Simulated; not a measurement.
# Br4C12, r2SCAN: a self-consistent calculation at fixed positions

Program: an electronic-structure code (development build), plane waves with its own PAW datasets. The cell is a known structure type with other elements put in, at an estimated volume. It was generated, and needn't be a real material.

## Input

Lengths are in Å, energies in eV and positions fractional. Keys for the starting density, mixing and convergence are left out.

```yaml
crystal:
  lattice:
    - [8.454762, 0.0, 0.0]
    - [0.0, 5.837812, 0.0]
    - [0.0, 0.0, 4.332826]
  atoms:
    - { symbol: Br, position: [0.1582, 0.25, 0.379] }
    - { symbol: Br, position: [0.3418, 0.75, 0.879] }
    - { symbol: Br, position: [0.6582, 0.25, 0.121] }
    - { symbol: Br, position: [0.8418, 0.75, 0.621] }
    - { symbol: C, position: [0.0422, 0.25, 0.101] }
    - { symbol: C, position: [0.4578, 0.75, 0.601] }
    - { symbol: C, position: [0.5422, 0.25, 0.399] }
    - { symbol: C, position: [0.9578, 0.75, 0.899] }
    - { symbol: C, position: [0.1517, 0.5315, 0.3634] }
    - { symbol: C, position: [0.3483, 0.4685, 0.8634] }
    - { symbol: C, position: [0.6517, 0.9685, 0.1366] }
    - { symbol: C, position: [0.8483, 0.0315, 0.6366] }
    - { symbol: C, position: [0.8483, 0.4685, 0.6366] }
    - { symbol: C, position: [0.6517, 0.5315, 0.1366] }
    - { symbol: C, position: [0.3483, 0.0315, 0.8634] }
    - { symbol: C, position: [0.1517, 0.9685, 0.3634] }
kpoints:
  mp_grid: { grid: [2, 3, 4], shift: [0.5, 0.0, 0.0] }
magnetization:
  spin_polarized: false
scf:
  occupations: { method: fermi_dirac }
  lower_state_search: "off"
hamiltonian:
  pseudopotentials: { kind: paw }
  xc: r2scan
basis:
  ecutwfc: 500
```

## Result

- Free energy: -14105.8165 eV per cell, -881.6135 eV per atom (its zero depends on the PAW datasets)
- Energy extrapolated to zero smearing: -14105.6819 eV per cell
- Valence electrons: 76
- k-points at the start of the run: 6
- Spin: not polarised

Electrons near each atom are the smooth valence density's integral over a sphere (radii in Å: Br 1.40, C 1.06). The spheres may overlap, only waves up to 11 Å⁻¹ are summed, and the values aren't ionic charges.

| Atom | Electrons |
|---|---|
| Br 1 | 8.17 |
| Br 2 | 8.17 |
| Br 3 | 8.17 |
| Br 4 | 8.17 |
| C 5 | 3.88 |
| C 6 | 3.88 |
| C 7 | 3.88 |
| C 8 | 3.88 |
| C 9 | 3.68 |
| C 10 | 3.68 |
| C 11 | 3.68 |
| C 12 | 3.68 |
| C 13 | 3.68 |
| C 14 | 3.68 |
| C 15 | 3.68 |
| C 16 | 3.68 |

Long-wave Fourier components of the smooth valence density, as its integral over the cell times exp(-iG·r), in electrons:

| h k l | d, Å | Re | Im |
|---|---|---|---|
| 2 0 0 | 4.227 | -3.99 | 0.00 |
| 1 0 1 | 3.856 | -5.46 | 0.00 |
| 1 0 -1 | 3.856 | -5.46 | 0.00 |
| 0 1 1 | 3.479 | -12.1 | 0.00 |
| 0 1 -1 | 3.479 | 12.1 | 0.00 |
| 2 1 0 | 3.424 | -13.1 | 0.00 |
| 2 -1 0 | 3.424 | 13.1 | 0.00 |
| 1 1 1 | 3.217 | 3.07 | 0.00 |
| 1 1 -1 | 3.217 | 3.07 | 0.00 |
| 1 -1 1 | 3.217 | -3.07 | 0.00 |
| 1 -1 -1 | 3.217 | -3.07 | 0.00 |
| 2 0 1 | 3.026 | -22.4 | 0.00 |
| 2 0 -1 | 3.026 | 22.4 | 0.00 |
| 0 2 0 | 2.919 | -2.70 | 0.00 |

This state isn't known to be the ground state.
